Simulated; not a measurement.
# K2TeBr6, a composed functional: a self-consistent calculation at fixed positions

Program: an electronic-structure code (development build), plane waves with its own PAW datasets. The cell is strained, with displaced atoms. It was generated, and needn't be a real material.

## Input

Lengths are in Å, energies in eV and positions fractional. Keys for the starting density, mixing and convergence are left out.

```yaml
crystal:
  lattice:
    - [0.033571, 5.433397, 5.559014]
    - [5.351, 0.120195, 5.47239]
    - [5.407666, 5.403439, 0.063529]
  atoms:
    - { symbol: K, position: [0.281812, 0.24383, 0.236927] }
    - { symbol: K, position: [0.733387, 0.79063, 0.751406] }
    - { symbol: Te, position: [0.032596, 0.013439, 0.978007] }
    - { symbol: Br, position: [0.750835, 0.284599, 0.21153] }
    - { symbol: Br, position: [0.284289, 0.688055, 0.250336] }
    - { symbol: Br, position: [0.274231, 0.791892, 0.707461] }
    - { symbol: Br, position: [0.690895, 0.244279, 0.771244] }
    - { symbol: Br, position: [0.237847, 0.257772, 0.747702] }
    - { symbol: Br, position: [0.756363, 0.766613, 0.232984] }
kpoints:
  mp_grid: { grid: [3, 3, 3], shift: [0.5, 0.5, 0.5] }
magnetization:
  spin_polarized: false
scf:
  occupations: { method: gaussian, width: 0.0822 }
  lower_state_search: "off"
hamiltonian:
  pseudopotentials: { kind: paw }
  xc: { exchange: r2scan, correlation: pbe }
basis:
  ecutwfc: 500
```

## Result

- Free energy: -26843.6680 eV per cell, -2982.6298 eV per atom (its zero depends on the PAW datasets)
- Energy extrapolated to zero smearing: -26843.6680 eV per cell
- Valence electrons: 76
- k-points at the start of the run: 14
- Spin: not polarised

Electrons near each atom are the smooth valence density's integral over a sphere (radii in Å: K 1.40, Te 1.40, Br 1.40). The spheres may overlap, only waves up to 11 Å⁻¹ are summed, and the values aren't ionic charges.

| Atom | Electrons |
|---|---|
| K 1 | 7.79 |
| K 2 | 7.78 |
| Te 3 | 13.78 |
| Br 4 | 6.09 |
| Br 5 | 6.04 |
| Br 6 | 6.10 |
| Br 7 | 6.05 |
| Br 8 | 6.16 |
| Br 9 | 6.08 |

Long-wave Fourier components of the smooth valence density, as its integral over the cell times exp(-iG·r), in electrons:

| h k l | d, Å | Re | Im |
|---|---|---|---|
| 1 1 1 | 6.320 | 13.7 | -1.92 |
| 1 0 0 | 6.266 | 7.48 | -2.55 |
| 0 0 1 | 6.223 | 15.3 | 1.70 |
| 0 1 0 | 6.135 | 14.2 | -1.81 |
| 1 1 0 | 5.482 | 8.17 | -1.11 |
| 0 1 1 | 5.362 | 9.30 | 2.89 |
| 1 0 1 | 5.356 | 9.46 | 1.89 |
| 2 1 1 | 3.885 | 14.4 | -9.63 |
| 1 0 -1 | 3.842 | 13.7 | -0.48 |
| 1 2 1 | 3.825 | 13.5 | 1.25 |
| 1 1 2 | 3.822 | 14.8 | -3.49 |
| 0 1 -1 | 3.779 | 13.6 | -9.08 |
| 1 -1 0 | 3.758 | 14.8 | -0.21 |
| 2 2 1 | 3.319 | 8.58 | -5.30 |

This state isn't known to be the ground state.
